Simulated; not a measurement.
# K4O6, revPBE0: a self-consistent calculation at fixed positions

Program: an electronic-structure code (development build), plane waves with its own PAW datasets. The cell is a known structure type with other elements put in, at an estimated volume. It was generated, and needn't be a real material.

## Input

Lengths are in Å, energies in eV and positions fractional. Keys for the starting density, mixing and convergence are left out.

```yaml
crystal:
  lattice:
    - [3.280636, 4.449888, 0.0]
    - [3.280636, -4.449888, 0.0]
    - [0.0, 0.0, -6.708495]
  atoms:
    - { symbol: K, position: [0.5732, 0.4268, 0.1629] }
    - { symbol: K, position: [0.4268, 0.5732, 0.6629] }
    - { symbol: O, position: [0.0663, 0.3873, 0.0] }
    - { symbol: O, position: [0.9337, 0.6127, 0.5] }
    - { symbol: O, position: [0.6127, 0.9337, 0.0] }
    - { symbol: O, position: [0.3873, 0.0663, 0.5] }
    - { symbol: O, position: [0.7941, 0.2059, 0.8423] }
    - { symbol: O, position: [0.2059, 0.7941, 0.3423] }
    - { symbol: K, position: [0.1057, 0.8943, 0.8855] }
    - { symbol: K, position: [0.8943, 0.1057, 0.3855] }
kpoints:
  mp_grid: { grid: [2, 2, 2], shift: [0, 0, 0] }
magnetization:
  spin_polarized: false
scf:
  occupations: { method: cold, width: 0.0231 }
hamiltonian:
  pseudopotentials: { kind: paw }
  xc: revpbe0
basis:
  ecutwfc: 420
```

## Result

The hybrid ran on the mesh above. Its free energy and density were then corrected to a 4×4×3 mesh, by adding the change that a revPBE run showed between the two meshes.

- Free energy: -9562.3972 eV per cell, -956.2397 eV per atom (its zero depends on the PAW datasets)
- Valence electrons: 72
- k-points at the start of the run: 6
- Spin: not polarised

Electrons near each atom are the smooth valence density's integral over a sphere (radii in Å: K 1.40, O 0.95). The spheres may overlap, only waves up to 11 Å⁻¹ are summed, and the values aren't ionic charges.

| Atom | Electrons |
|---|---|
| K 1 | 7.81 |
| K 2 | 7.81 |
| O 3 | 5.36 |
| O 4 | 5.36 |
| O 5 | 5.36 |
| O 6 | 5.36 |
| O 7 | 5.26 |
| O 8 | 5.26 |
| K 9 | 7.84 |
| K 10 | 7.84 |

Long-wave Fourier components of the smooth valence density, as the integral over the cell of the density times exp(-iG·r), in electrons:

| h k l | d, Å | Re | Im |
|---|---|---|---|
| 0 1 0 | 5.281 | 3.31 | 0.00 |
| 1 0 0 | 5.281 | 3.31 | 0.00 |
| 1 -1 0 | 4.450 | -7.02 | 0.00 |
| 0 1 1 | 4.150 | -1.91 | -4.91 |
| 0 1 -1 | 4.150 | 1.91 | -4.91 |
| 1 0 1 | 4.150 | 1.91 | 4.91 |
| 1 0 -1 | 4.150 | -1.91 | 4.91 |
| 1 -1 1 | 3.708 | -4.76 | 7.12 |
| 1 -1 -1 | 3.708 | 4.76 | 7.12 |
| 0 0 2 | 3.354 | 11.6 | 9.61 |
| 1 1 0 | 3.281 | 12.8 | 0.00 |
| 0 1 2 | 2.831 | 5.28 | 17.0 |
| 0 1 -2 | 2.831 | 5.28 | -17.0 |
| 1 0 2 | 2.831 | 5.28 | 17.0 |

This state isn't known to be the ground state.
